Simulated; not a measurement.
# TmPt2Si2, a composed functional: a self-consistent calculation at fixed positions

Program: an electronic-structure code (development build), plane waves with its own PAW datasets. The cell is a known structure type with other elements put in, at an estimated volume. It was generated, and needn't be a real material.

## Input

Lengths are in Å, energies in eV and positions fractional. Keys for the starting density, mixing and convergence are left out.

```yaml
crystal:
  lattice:
    - [0.0, 4.19269, 0.0]
    - [4.19269, 0.0, 0.0]
    - [2.096345, 2.096345, -5.055169]
  atoms:
    - { symbol: Tm, position: [0.0, 0.0, 0.0] }
    - { symbol: Pt, position: [0.75, 0.25, 0.5] }
    - { symbol: Pt, position: [0.25, 0.75, 0.5] }
    - { symbol: Si, position: [0.375, 0.375, 0.25] }
    - { symbol: Si, position: [0.625, 0.625, 0.75] }
kpoints:
  mp_grid: { grid: [5, 5, 4], shift: [0.0, 0.0, 0.5] }
magnetization:
  spin_polarized: false
scf:
  occupations: { method: fermi_dirac }
  lower_state_search: "off"
hamiltonian:
  pseudopotentials: { kind: paw }
  xc: { exchange: { pbe: 0.6, rpbe: 0.4 }, correlation: pbe }
basis:
  ecutwfc: 420
```

## Result

- Free energy: -39252.0347 eV per cell, -7850.4069 eV per atom (its zero depends on the PAW datasets)
- Energy extrapolated to zero smearing: -39251.8258 eV per cell
- Valence electrons: 67
- k-points at the start of the run: 30
- Spin: not polarised

Electrons near each atom are the smooth valence density's integral over a sphere (radii in Å: Tm 1.40, Pt 1.40, Si 1.40). The spheres may overlap, only waves up to 11 Å⁻¹ are summed, and the values aren't ionic charges.

| Atom | Electrons |
|---|---|
| Tm 1 | 20.83 |
| Pt 2 | 17.20 |
| Pt 3 | 17.20 |
| Si 4 | 3.73 |
| Si 5 | 3.73 |

Long-wave Fourier components of the smooth valence density, as its integral over the cell times exp(-iG·r), in electrons:

| h k l | d, Å | Re | Im |
|---|---|---|---|
| 0 0 1 | 5.055 | -10.2 | 0.00 |
| 0 1 0 | 3.873 | 15.2 | 0.00 |
| 0 1 1 | 3.873 | 15.2 | 0.00 |
| 1 0 0 | 3.873 | 15.2 | 0.00 |
| 1 0 1 | 3.873 | 15.2 | 0.00 |
| 1 1 1 | 2.965 | -3.83 | 0.00 |
| 1 -1 0 | 2.965 | -3.83 | 0.00 |
| 0 1 2 | 2.627 | 15.4 | 0.00 |
| 0 1 -1 | 2.627 | 15.4 | 0.00 |
| 1 0 2 | 2.627 | 15.4 | 0.00 |
| 1 0 -1 | 2.627 | 15.4 | 0.00 |
| 1 1 0 | 2.557 | 32.5 | 0.00 |
| 1 1 2 | 2.557 | 32.5 | 0.00 |
| 1 -1 1 | 2.557 | 32.5 | 0.00 |

This state isn't known to be the ground state.
